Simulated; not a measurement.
# K4Ag2Sb2, RPBE with spin-orbit coupling: a self-consistent calculation at fixed positions

Program: an electronic-structure code (development build), plane waves with its own PAW datasets. The cell is strained, with displaced atoms. It was generated, and needn't be a real material.

## Input

Lengths are in Å, energies in eV and positions fractional. Keys for the starting density, mixing and convergence are left out.

```yaml
crystal:
  lattice:
    - [5.35478, 4.255541, 0.006832]
    - [5.430387, -4.350758, 0.039583]
    - [-0.02792, 0.024811, -6.519141]
  atoms:
    - { symbol: K, position: [0.668774, 0.988425, 0.748328] }
    - { symbol: K, position: [0.314797, 0.029726, 0.28144] }
    - { symbol: K, position: [0.960047, 0.686454, 0.231539] }
    - { symbol: K, position: [0.006894, 0.326888, 0.75157] }
    - { symbol: Ag, position: [0.508581, 0.483437, 0.014152] }
    - { symbol: Ag, position: [0.518413, 0.498408, 0.515782] }
    - { symbol: Sb, position: [0.23417, 0.737004, 0.74767] }
    - { symbol: Sb, position: [0.761164, 0.28236, 0.26834] }
kpoints:
  mp_grid: { grid: [3, 3, 3], shift: [0.0, 0.5, 0.0] }
magnetization:
  noncollinear: true
  spin_orbit: true
scf:
  occupations: { method: gaussian, width: 0.1227 }
hamiltonian:
  pseudopotentials: { kind: paw_fr }
  xc: rpbe
basis:
  ecutwfc: 420
```

## Result

- Free energy: -34364.3955 eV per cell, -4295.5494 eV per atom (its zero depends on the PAW datasets)
- Energy extrapolated to zero smearing: -34364.3955 eV per cell
- Valence electrons: 104
- k-points at the start of the run: 14
- Spin: spinor wavefunctions, with every site's spin moment under 0.01 μB

Electrons near each atom are the smooth valence density's integral over a sphere (radii in Å: K 1.40, Ag 1.40, Sb 1.40). The spheres may overlap, only waves up to 11 Å⁻¹ are summed, and the values aren't ionic charges.

| Atom | Electrons |
|---|---|
| K 1 | 7.81 |
| K 2 | 7.81 |
| K 3 | 7.83 |
| K 4 | 7.83 |
| Ag 5 | 18.03 |
| Ag 6 | 18.10 |
| Sb 7 | 13.11 |
| Sb 8 | 13.24 |

Long-wave Fourier components of the smooth valence density, as the integral over the cell of the density times exp(-iG·r), in electrons:

| h k l | d, Å | Re | Im |
|---|---|---|---|
| 0 1 0 | 6.784 | -29.9 | -2.33 |
| 1 0 0 | 6.669 | -24.0 | 4.17 |
| 0 0 1 | 6.519 | -2.34 | 0.48 |
| 1 1 0 | 5.392 | 41.9 | -2.51 |
| 0 1 -1 | 4.727 | 12.0 | -0.37 |
| 0 1 1 | 4.674 | -14.6 | 1.51 |
| 1 0 1 | 4.663 | 14.8 | -1.08 |
| 1 0 -1 | 4.660 | -12.5 | -0.61 |
| 1 -1 0 | 4.303 | -0.30 | -7.11 |
| 1 1 -1 | 4.172 | 3.67 | 3.12 |
| 1 1 1 | 4.138 | -5.75 | 5.20 |
| 1 -1 1 | 3.603 | -21.5 | -2.72 |
| 1 -1 -1 | 3.579 | 24.2 | 2.97 |
| 0 2 0 | 3.392 | 12.1 | 4.76 |

This state isn't known to be the ground state.
